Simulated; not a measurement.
# Cs2Ag6Se4, PBE with spin-orbit coupling: a self-consistent calculation at fixed positions

Program: an electronic-structure code (development build), plane waves with its own PAW datasets. The cell is strained, with displaced atoms. It was generated, and needn't be a real material.

## Input

Lengths are in Å, energies in eV and positions fractional. Keys for the starting density, mixing and convergence are left out.

```yaml
crystal:
  lattice:
    - [-0.002201, 4.509768, -0.000772]
    - [8.498286, -2.259032, 0.002353]
    - [3.548147, -0.000273, -8.525668]
  atoms:
    - { symbol: Cs, position: [0.139397, 0.273501, 0.953239] }
    - { symbol: Cs, position: [0.859906, 0.723292, 0.047012] }
    - { symbol: Ag, position: [0.58351, 0.184005, 0.364401] }
    - { symbol: Ag, position: [0.409541, 0.821441, 0.638901] }
    - { symbol: Se, position: [0.529028, 0.039423, 0.769314] }
    - { symbol: Se, position: [0.481243, 0.954426, 0.23715] }
    - { symbol: Ag, position: [0.061268, 0.113537, 0.600598] }
    - { symbol: Ag, position: [0.951802, 0.882239, 0.397499] }
    - { symbol: Se, position: [0.193764, 0.386604, 0.312497] }
    - { symbol: Se, position: [0.813116, 0.613509, 0.688585] }
    - { symbol: Ag, position: [0.69682, 0.38295, 0.557342] }
    - { symbol: Ag, position: [0.303718, 0.611306, 0.44642] }
kpoints:
  mp_grid: { grid: [4, 3, 2], shift: [0.0, 0.0, 0.5] }
magnetization:
  noncollinear: true
  spin_orbit: true
scf:
  occupations: { method: fermi_dirac }
hamiltonian:
  pseudopotentials: { kind: paw_fr }
  xc: pbe
basis:
  ecutwfc: 420
```

## Result

- Free energy: -78789.6147 eV per cell, -6565.8012 eV per atom (its zero depends on the PAW datasets)
- Energy extrapolated to zero smearing: -78789.6084 eV per cell
- Valence electrons: 196
- k-points at the start of the run: 12
- Spin: spinor wavefunctions, with every site's spin moment under 0.01 μB

Electrons near each atom are the smooth valence density's integral over a sphere (radii in Å: Cs 1.40, Ag 1.40, Se 1.40). The spheres may overlap, only waves up to 11 Å⁻¹ are summed, and the values aren't ionic charges.

| Atom | Electrons |
|---|---|
| Cs 1 | 6.70 |
| Cs 2 | 6.70 |
| Ag 3 | 18.00 |
| Ag 4 | 18.00 |
| Se 5 | 15.01 |
| Se 6 | 15.00 |
| Ag 7 | 18.00 |
| Ag 8 | 18.02 |
| Se 9 | 14.94 |
| Se 10 | 14.93 |
| Ag 11 | 17.98 |
| Ag 12 | 17.98 |

Long-wave Fourier components of the smooth valence density, as the integral over the cell of the density times exp(-iG·r), in electrons:

| h k l | d, Å | Re | Im |
|---|---|---|---|
| 0 0 1 | 8.527 | -79.8 | 0.44 |
| 0 1 0 | 7.846 | 18.6 | 0.17 |
| 0 1 1 | 7.348 | -4.95 | 1.04 |
| 0 1 -1 | 4.910 | 12.0 | -0.01 |
| 0 1 2 | 4.550 | -11.0 | -0.79 |
| 1 -1 0 | 4.335 | -19.1 | -1.22 |
| 1 0 0 | 4.333 | -17.3 | -1.10 |
| 0 0 2 | 4.263 | -8.37 | 0.81 |
| 0 2 1 | 4.234 | 24.1 | 0.36 |
| 1 -1 -1 | 4.041 | -8.86 | 2.94 |
| 1 0 1 | 4.040 | -12.6 | 1.90 |
| 0 2 0 | 3.923 | 5.05 | 1.55 |
| 1 -1 1 | 3.709 | 16.9 | 0.33 |
| 1 0 -1 | 3.707 | 17.5 | 1.29 |

This state isn't known to be the ground state.
